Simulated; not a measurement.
# Cu2TiSc, LDA with spin-orbit coupling: a self-consistent calculation at fixed positions

Program: an electronic-structure code (development build), plane waves with its own PAW datasets. The cell is a known structure type with other elements put in, then strained and with its atoms displaced. It was generated, and needn't be a real material.

## Input

Lengths are in Å, energies in eV and positions fractional. Keys for the starting density, mixing and convergence are left out.

```yaml
crystal:
  lattice:
    - [-0.019254, 3.088532, 2.996449]
    - [3.092305, 0.056428, 2.920767]
    - [3.09217, 3.012715, 0.056563]
  atoms:
    - { symbol: Cu, position: [0.188733, 0.315945, 0.234201], spin: 1, spin_axis: [0.71619, 0.69778, 0.0131] }
    - { symbol: Cu, position: [0.792505, 0.777266, 0.703842], spin: 1, spin_axis: [0.71619, 0.69778, 0.0131] }
    - { symbol: Ti, position: [0.012661, 0.012575, 0.016874], spin: 1, spin_axis: [0.71619, 0.69778, 0.0131] }
    - { symbol: Sc, position: [0.491046, 0.500538, 0.500981] }
kpoints:
  mp_grid: { grid: [5, 5, 5], shift: [0.0, 0.5, 0.5] }
magnetization:
  noncollinear: true
  spin_orbit: true
scf:
  occupations: { method: gaussian, width: 0.0548 }
hamiltonian:
  pseudopotentials: { kind: paw_fr }
  xc: lda
basis:
  ecutwfc: 420
```

## Result

- Free energy: -17651.5305 eV per cell, -4412.8826 eV per atom (its zero depends on the PAW datasets)
- Energy extrapolated to zero smearing: -17651.5262 eV per cell
- Valence electrons: 61
- k-points at the start of the run: 125
- Spin: spinor wavefunctions
- Total spin moment of the cell: about (0.3, 0.3, 0.0) μB

Electrons near each atom are the smooth valence density's integral over a sphere (radii in Å: Cu 1.40, Ti 1.40, Sc 1.40). The spheres may overlap, only waves up to 11 Å⁻¹ are summed, and the values aren't ionic charges. The spin moments are the program's own, under a smooth weight round each atom that overlaps its neighbours', so an atom can show some of a neighbour's spin and they needn't add up to the total.

| Atom | Electrons | Spin moment (x, y, z), μB |
|---|---|---|
| Cu 1 | 19.01 | 0.02, 0.02, 0.00 |
| Cu 2 | 19.00 | 0.02, 0.02, 0.00 |
| Ti 3 | 11.16 | 0.13, 0.13, 0.00 |
| Sc 4 | 10.02 | 0.04, 0.04, 0.00 |

Long-wave Fourier components of the smooth valence density, as its integral over the cell times exp(-iG·r), in electrons:

| h k l | d, Å | Re | Im |
|---|---|---|---|
| 1 0 0 | 3.549 | 11.0 | -0.49 |
| 1 1 1 | 3.520 | -2.69 | -2.37 |
| 0 0 1 | 3.429 | -1.96 | -1.40 |
| 0 1 0 | 3.429 | -2.63 | 0.48 |
| 0 1 1 | 3.102 | -14.8 | 1.38 |
| 1 0 1 | 3.020 | -14.0 | -8.23 |
| 1 1 0 | 2.928 | -14.2 | 5.76 |
| 1 -1 0 | 2.171 | 30.2 | 7.74 |
| 1 1 2 | 2.157 | 33.0 | 1.99 |
| 2 1 1 | 2.151 | 31.0 | -0.90 |
| 1 0 -1 | 2.136 | 31.1 | -2.53 |
| 1 2 1 | 2.123 | 31.6 | -9.26 |
| 0 1 -1 | 2.057 | 29.6 | -10.7 |
| 1 -1 -1 | 1.870 | -10.1 | -1.49 |

This state isn't known to be the ground state.
